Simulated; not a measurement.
# PdCoO2, r2SCAN: a self-consistent calculation at fixed positions

Program: an electronic-structure code (development build), plane waves with its own PAW datasets. The cell is a slab in vacuum. It was generated, and needn't be a real material.

## Input

Lengths are in Å, energies in eV and positions fractional. Keys for the starting density, mixing and convergence are left out.

```yaml
crystal:
  lattice:
    - [2.814347, 0.0, 0.0]
    - [1.514559, 2.417562, 0.0]
    - [0.0, 0.0, 21.02629115]
  atoms:
    - { symbol: Pd, position: [0.954715, 0.854773, 0.40425579] }
    - { symbol: Co, position: [0.203501, 0.325871, 0.53787723] }
    - { symbol: O, position: [0.842402, 0.966559, 0.50520034] }
    - { symbol: O, position: [0.44661, 0.845661, 0.59574421] }
kpoints:
  mp_grid: { grid: [7, 7, 1], shift: [0.5, 0.0, 0.0] }
magnetization:
  spin_polarized: false
scf:
  occupations: { method: fermi_dirac, width: 0.0525 }
  lower_state_search: "off"
hamiltonian:
  pseudopotentials: { kind: paw }
  xc: r2scan
efield:
  axis: 3
  dipole_correction: true
  amplitude: 0.101
basis:
  ecutwfc: 500
```

## Result

- Free energy: -13249.4113 eV per cell, -3312.3528 eV per atom (its zero depends on the PAW datasets)
- Energy extrapolated to zero smearing: -13249.3904 eV per cell
- Valence electrons: 47
- k-points at the start of the run: 25
- Spin: not polarised

Electrons near each atom are the smooth valence density's integral over a sphere (radii in Å: Pd 1.40, Co 1.39, O 0.95). The spheres may overlap, only waves up to 11 Å⁻¹ are summed, and the values aren't ionic charges.

| Atom | Electrons |
|---|---|
| Pd 1 | 17.18 |
| Co 2 | 19.05 |
| O 3 | 5.95 |
| O 4 | 5.58 |

Long-wave Fourier components of the smooth valence density, as its integral over the cell times exp(-iG·r), in electrons:

| h k l | d, Å | Re | Im |
|---|---|---|---|
| 0 0 1 | 21.026 | -41.9 | -2.52 |
| 0 0 2 | 10.513 | 28.7 | 2.74 |
| 0 0 3 | 7.009 | -12.4 | 0.39 |
| 0 0 4 | 5.257 | -1.43 | -6.19 |
| 0 0 5 | 4.205 | 8.90 | 12.7 |
| 0 0 6 | 3.504 | -9.28 | -17.8 |
| 0 0 7 | 3.004 | 4.62 | 19.9 |
| 0 0 8 | 2.628 | 1.55 | -18.5 |
| 1 1 0 | 2.479 | -7.06 | 11.0 |
| 1 1 1 | 2.462 | 13.7 | -15.0 |
| 1 1 -1 | 2.462 | 0.67 | -4.87 |
| 0 1 0 | 2.418 | 6.52 | 1.52 |
| 1 1 2 | 2.413 | -17.7 | 16.1 |
| 1 1 -2 | 2.413 | 2.96 | -1.81 |

This state isn't known to be the ground state.
